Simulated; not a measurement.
# MoNi2, r2SCAN: a self-consistent calculation at fixed positions

Program: an electronic-structure code (development build), plane waves with its own PAW datasets. The cell is a known structure type with other elements put in, at an estimated volume. It was generated, and needn't be a real material.

## Input

Lengths are in Å, energies in eV and positions fractional. Keys for the starting density, mixing and convergence are left out.

```yaml
crystal:
  lattice:
    - [0.0, 0.0, 3.606864]
    - [2.531715, 0.0, 0.0]
    - [1.265857, 3.794808, -1.803432]
  atoms:
    - { symbol: Mo, position: [0.0, 0.0, 0.0] }
    - { symbol: Ni, position: [0.353, 0.647, 0.706] }
    - { symbol: Ni, position: [0.647, 0.353, 0.294] }
kpoints:
  mp_grid: { grid: [6, 7, 5], shift: [0.5, 0.5, 0.0] }
magnetization:
  spin_polarized: false
scf:
  occupations: { method: fermi_dirac, width: 0.0337 }
  lower_state_search: "off"
hamiltonian:
  pseudopotentials: { kind: paw }
  xc: r2scan
basis:
  ecutwfc: 500
```

## Result

- Free energy: -16657.6913 eV per cell, -5552.5638 eV per atom (its zero depends on the PAW datasets)
- Energy extrapolated to zero smearing: -16657.6881 eV per cell
- Valence electrons: 50
- k-points at the start of the run: 105
- Spin: not polarised

Electrons near each atom are the smooth valence density's integral over a sphere (radii in Å: Mo 1.40, Ni 1.38). The spheres may overlap, only waves up to 11 Å⁻¹ are summed, and the values aren't ionic charges.

| Atom | Electrons |
|---|---|
| Mo 1 | 13.20 |
| Ni 2 | 18.29 |
| Ni 3 | 18.29 |

Long-wave Fourier components of the smooth valence density, as its integral over the cell times exp(-iG·r), in electrons:

| h k l | d, Å | Re | Im |
|---|---|---|---|
| 0 0 1 | 3.795 | 1.33 | 0.00 |
| 1 0 0 | 3.258 | -8.72 | 0.00 |
| 1 0 -1 | 3.258 | -8.72 | 0.00 |
| 0 1 0 | 2.402 | -8.70 | 0.00 |
| 0 1 1 | 2.402 | -8.70 | 0.00 |
| 1 1 0 | 2.072 | 26.0 | 0.00 |
| 1 -1 -1 | 2.072 | 26.0 | 0.00 |
| 1 0 1 | 2.071 | 24.7 | 0.00 |
| 1 0 -2 | 2.071 | 24.7 | 0.00 |
| 0 0 2 | 1.897 | -13.1 | 0.00 |
| 1 -1 0 | 1.819 | -1.67 | 0.00 |
| 1 -1 -2 | 1.819 | -1.67 | 0.00 |
| 1 1 1 | 1.819 | -1.67 | 0.00 |
| 1 1 -1 | 1.819 | -1.67 | 0.00 |

This state isn't known to be the ground state.
